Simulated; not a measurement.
# Zr6Sn2, r2SCAN: a self-consistent calculation at fixed positions

Program: an electronic-structure code (development build), plane waves with its own PAW datasets. The cell is disordered. It was generated, and needn't be a real material.

## Input

Lengths are in Å, energies in eV and positions fractional. Keys for the starting density, mixing and convergence are left out.

```yaml
crystal:
  lattice:
    - [6.275109, -0.772061, -0.693021]
    - [-0.168291, 6.355934, -1.378705]
    - [0.733465, 0.056165, 5.012286]
  atoms:
    - { symbol: Zr, position: [0.663964, 0.708259, 0.157995] }
    - { symbol: Zr, position: [0.035427, 0.182272, 0.629128] }
    - { symbol: Zr, position: [0.141981, 0.85489, 0.950766] }
    - { symbol: Zr, position: [0.600771, 0.395902, 0.651535] }
    - { symbol: Zr, position: [0.065039, 0.569747, 0.363916] }
    - { symbol: Zr, position: [0.761312, 0.179855, 0.135013] }
    - { symbol: Sn, position: [0.66931, 0.875661, 0.687964] }
    - { symbol: Sn, position: [0.335278, 0.281087, 0.069916] }
kpoints:
  mp_grid: { grid: [3, 3, 4], shift: [0.0, 0.5, 0.0] }
magnetization:
  spin_polarized: false
scf:
  occupations: { method: fermi_dirac, width: 0.0132 }
  lower_state_search: "off"
hamiltonian:
  pseudopotentials: { kind: paw }
  xc: r2scan
basis:
  ecutwfc: 500
```

## Result

- Free energy: -37245.2751 eV per cell, -4655.6594 eV per atom (its zero depends on the PAW datasets)
- Energy extrapolated to zero smearing: -37245.2719 eV per cell
- Valence electrons: 100
- k-points at the start of the run: 19
- Spin: not polarised

Electrons near each atom are the smooth valence density's integral over a sphere (radii in Å: Zr 1.40, Sn 1.40). The spheres may overlap, only waves up to 11 Å⁻¹ are summed, and the values aren't ionic charges.

| Atom | Electrons |
|---|---|
| Zr 1 | 10.09 |
| Zr 2 | 9.98 |
| Zr 3 | 9.92 |
| Zr 4 | 10.01 |
| Zr 5 | 9.99 |
| Zr 6 | 10.17 |
| Sn 7 | 12.55 |
| Sn 8 | 12.54 |

Long-wave Fourier components of the smooth valence density, as its integral over the cell times exp(-iG·r), in electrons:

| h k l | d, Å | Re | Im |
|---|---|---|---|
| 0 1 0 | 6.327 | 1.20 | -5.83 |
| 1 0 0 | 6.313 | 0.65 | 10.8 |
| 0 0 1 | 4.961 | 8.05 | 1.06 |
| 1 -1 0 | 4.755 | 11.1 | 3.35 |
| 0 1 -1 | 4.349 | 7.59 | -12.1 |
| 1 1 0 | 4.229 | -3.28 | 5.34 |
| 1 0 1 | 3.919 | -9.53 | -10.4 |
| 1 0 -1 | 3.883 | -2.73 | -4.60 |
| 1 -1 1 | 3.740 | 3.78 | -2.19 |
| 0 1 1 | 3.572 | 6.01 | 8.76 |
| 1 1 -1 | 3.442 | -3.25 | -1.13 |
| 1 -1 -1 | 3.191 | 7.69 | -14.7 |
| 0 2 0 | 3.164 | -17.1 | 6.59 |
| 2 0 0 | 3.157 | -7.31 | -23.5 |

This state isn't known to be the ground state.
